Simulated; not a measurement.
# Si12, PBE: a self-consistent calculation at fixed positions

Program: an electronic-structure code (development build), plane waves with its own PAW datasets. The cell is a known structure type with other elements put in, at an estimated volume. It was generated, and needn't be a real material.

## Input

Lengths are in Å, energies in eV and positions fractional. Keys for the starting density, mixing and convergence are left out.

```yaml
crystal:
  lattice:
    - [6.527234, 0.0, 0.0]
    - [-3.263617, 5.652755, 0.0]
    - [0.0, -3.768499, 5.565781]
  atoms:
    - { symbol: Si, position: [0.01019, 0.6638, 0.67399] }
    - { symbol: Si, position: [0.01019, 0.02038, 0.67399] }
    - { symbol: Si, position: [0.65361, 0.6638, 0.67399] }
    - { symbol: Si, position: [0.98981, 0.3362, 0.32601] }
    - { symbol: Si, position: [0.34639, 0.3362, 0.32601] }
    - { symbol: Si, position: [0.98981, 0.97962, 0.32601] }
    - { symbol: Si, position: [0.22118, 0.85178, 0.07296] }
    - { symbol: Si, position: [0.22118, 0.44236, 0.07296] }
    - { symbol: Si, position: [0.6306, 0.85178, 0.07296] }
    - { symbol: Si, position: [0.77882, 0.14822, 0.92704] }
    - { symbol: Si, position: [0.3694, 0.14822, 0.92704] }
    - { symbol: Si, position: [0.77882, 0.55764, 0.92704] }
kpoints:
  mp_grid: { grid: [4, 4, 3], shift: [0.0, 0.0, 0.0] }
magnetization:
  spin_polarized: false
scf:
  occupations: { method: gaussian, width: 0.2656 }
  lower_state_search: "off"
hamiltonian:
  pseudopotentials: { kind: paw }
  xc: pbe
basis:
  ecutwfc: 420
```

## Result

- Free energy: -7619.7103 eV per cell, -634.9759 eV per atom (its zero depends on the PAW datasets)
- Energy extrapolated to zero smearing: -7619.5826 eV per cell
- Valence electrons: 48
- k-points at the start of the run: 17
- Spin: not polarised

Electrons near each atom are the smooth valence density's integral over a sphere (radii in Å: Si 1.40). The spheres may overlap, only waves up to 11 Å⁻¹ are summed, and the values aren't ionic charges.

| Atom | Electrons |
|---|---|
| Si 1 | 3.94 |
| Si 2 | 3.94 |
| Si 3 | 3.94 |
| Si 4 | 3.94 |
| Si 5 | 3.94 |
| Si 6 | 3.94 |
| Si 7 | 3.74 |
| Si 8 | 3.74 |
| Si 9 | 3.74 |
| Si 10 | 3.74 |
| Si 11 | 3.74 |
| Si 12 | 3.74 |

Long-wave Fourier components of the smooth valence density, as its integral over the cell times exp(-iG·r), in electrons:

| h k l | d, Å | Re | Im |
|---|---|---|---|
| 0 0 1 | 5.566 | 7.32 | 0.00 |
| 0 1 -1 | 5.354 | 5.90 | 0.00 |
| 1 0 0 | 5.354 | 5.91 | 0.00 |
| 1 -1 0 | 5.354 | 5.91 | 0.00 |
| 0 1 0 | 4.681 | 1.06 | 0.00 |
| 1 0 -1 | 4.681 | 1.06 | 0.00 |
| 1 -1 1 | 4.681 | 1.06 | 0.00 |
| 0 1 -2 | 3.358 | -5.97 | 0.00 |
| 1 0 1 | 3.358 | -5.98 | 0.00 |
| 1 -1 -1 | 3.358 | -5.98 | 0.00 |
| 1 1 -1 | 3.264 | -2.48 | 0.00 |
| 1 -2 1 | 3.264 | -2.48 | 0.00 |
| 2 -1 0 | 3.264 | -2.45 | 0.00 |
| 0 1 1 | 2.875 | -1.23 | 0.00 |

This state isn't known to be the ground state.
